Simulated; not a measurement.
# Ag2Ga2Dy2, PBE: a self-consistent calculation at fixed positions

Program: an electronic-structure code (development build), plane waves with its own PAW datasets. The cell is a known structure type with other elements put in, at an estimated volume. It was generated, and needn't be a real material.

## Input

Lengths are in Å, energies in eV and positions fractional. Keys for the starting density, mixing and convergence are left out.

```yaml
crystal:
  lattice:
    - [2.111844, 3.657819, 0.0]
    - [-2.111844, 3.657819, 0.0]
    - [0.0, 0.0, 7.742946]
  atoms:
    - { symbol: Ag, position: [0.3333, 0.3334, 0.75] }
    - { symbol: Ag, position: [0.6666, 0.6667, 0.25] }
    - { symbol: Ga, position: [0.3333, 0.3334, 0.25] }
    - { symbol: Ga, position: [0.6666, 0.6667, 0.75] }
    - { symbol: Dy, position: [0.0, 0.0, 0.0] }
    - { symbol: Dy, position: [0.0, 0.0, 0.5] }
kpoints:
  mp_grid: { grid: [5, 5, 3], shift: [0.0, 0.0, 0.0] }
magnetization:
  spin_polarized: false
scf:
  occupations: { method: methfessel_paxton, width: 0.0248 }
  lower_state_search: "off"
hamiltonian:
  pseudopotentials: { kind: paw }
  xc: pbe
basis:
  ecutwfc: 420
```

## Result

- Free energy: -43951.7475 eV per cell, -7325.2912 eV per atom (its zero depends on the PAW datasets)
- Energy extrapolated to zero smearing: -43951.7472 eV per cell
- Valence electrons: 104
- k-points at the start of the run: 18
- Spin: not polarised

Electrons near each atom are the smooth valence density's integral over a sphere (radii in Å: Ag 1.40, Ga 1.40, Dy 1.40). The spheres may overlap, only waves up to 11 Å⁻¹ are summed, and the values aren't ionic charges.

| Atom | Electrons |
|---|---|
| Ag 1 | 18.40 |
| Ag 2 | 18.40 |
| Ga 3 | 12.36 |
| Ga 4 | 12.36 |
| Dy 5 | 17.90 |
| Dy 6 | 17.90 |

Long-wave Fourier components of the smooth valence density, as the integral over the cell of the density times exp(-iG·r), in electrons:

| h k l | d, Å | Re | Im |
|---|---|---|---|
| 0 0 2 | 3.872 | -20.4 | 0.00 |
| 0 1 0 | 3.658 | 4.36 | 0.01 |
| 1 0 0 | 3.658 | 4.36 | -0.01 |
| 1 1 0 | 3.658 | 4.37 | 0.00 |
| 0 1 1 | 3.307 | 6.72 | 0.00 |
| 0 1 -1 | 3.307 | -6.72 | 0.00 |
| 1 0 1 | 3.307 | 6.72 | 0.00 |
| 1 0 -1 | 3.307 | -6.72 | 0.00 |
| 1 1 1 | 3.307 | -6.72 | 0.00 |
| 1 1 -1 | 3.307 | 6.72 | 0.00 |
| 0 1 2 | 2.659 | 43.0 | -0.01 |
| 0 1 -2 | 2.659 | 43.0 | -0.01 |
| 1 0 2 | 2.659 | 43.0 | 0.01 |
| 1 0 -2 | 2.659 | 43.0 | 0.01 |

This state isn't known to be the ground state. Spin polarisation was switched off, and a magnetic state may lie much lower.
